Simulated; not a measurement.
# OC2F6, r2SCAN: a self-consistent calculation at fixed positions

Program: an electronic-structure code (development build), plane waves with its own PAW datasets. The system is an isolated atom, molecule or cluster in a periodic box.

## Input

Lengths are in Å, energies in eV and positions fractional. Keys for the starting density, mixing and convergence are left out.

```yaml
crystal:
  lattice:
    - [12.551785, 0.0, 0.0]
    - [0.0, 12.414827, 0.0]
    - [0.0, 0.0, 10.97518]
  atoms:
    - { symbol: O, position: [0.497958283, 0.512844082, 0.569229814] }
    - { symbol: C, position: [0.427497702, 0.569782461, 0.485381539] }
    - { symbol: C, position: [0.569249585, 0.446692827, 0.503932247] }
    - { symbol: F, position: [0.360800117, 0.620722443, 0.547698774] }
    - { symbol: F, position: [0.481190177, 0.635219616, 0.416805867] }
    - { symbol: F, position: [0.372927657, 0.497046465, 0.412629692] }
    - { symbol: F, position: [0.523580878, 0.364780384, 0.443789671] }
    - { symbol: F, position: [0.635539701, 0.504425054, 0.424012999] }
    - { symbol: F, position: [0.639199883, 0.405486084, 0.587370308] }
kpoints:
  mp_grid: { grid: [1, 1, 1], shift: [0.0, 0.0, 0.0] }
magnetization:
  spin_polarized: false
scf:
  occupations: { method: fermi_dirac, width: 0.0207 }
  lower_state_search: "off"
hamiltonian:
  pseudopotentials: { kind: paw }
  xc: r2scan
basis:
  ecutwfc: 500
```

## Result

- Free energy: -5926.2738 eV per cell, -658.4749 eV per atom (its zero depends on the PAW datasets)
- Energy extrapolated to zero smearing: -5926.2738 eV per cell
- Valence electrons: 56
- k-points at the start of the run: 1
- Spin: not polarised

Electrons near each atom are the smooth valence density's integral over a sphere (radii in Å: O 0.95, C 1.06, F 0.96). The spheres may overlap, only waves up to 11 Å⁻¹ are summed, and the values aren't ionic charges.

| Atom | Electrons |
|---|---|
| O 1 | 5.96 |
| C 2 | 6.23 |
| C 3 | 5.57 |
| F 4 | 6.99 |
| F 5 | 6.94 |
| F 6 | 6.84 |
| F 7 | 6.87 |
| F 8 | 6.82 |
| F 9 | 6.85 |

Long-wave Fourier components of the smooth valence density, as its integral over the cell times exp(-iG·r), in electrons:

| h k l | d, Å | Re | Im |
|---|---|---|---|
| 1 0 0 | 12.552 | -44.6 | 0.37 |
| 0 1 0 | 12.415 | -46.5 | 1.73 |
| 0 0 1 | 10.975 | -49.5 | -4.72 |
| 1 1 0 | 8.827 | 45.4 | -2.23 |
| 1 -1 0 | 8.827 | 27.8 | 0.46 |
| 1 0 1 | 8.262 | 37.8 | 4.40 |
| 1 0 -1 | 8.262 | 41.0 | -4.45 |
| 0 1 1 | 8.223 | 42.4 | 2.22 |
| 0 1 -1 | 8.223 | 39.6 | -5.46 |
| 1 1 1 | 6.878 | -39.8 | 0.61 |
| 1 1 -1 | 6.878 | -40.6 | 2.80 |
| 1 -1 1 | 6.878 | -21.9 | -5.77 |
| 1 -1 -1 | 6.878 | -27.1 | 4.68 |
| 2 0 0 | 6.276 | 18.9 | -0.16 |

This state isn't known to be the ground state.
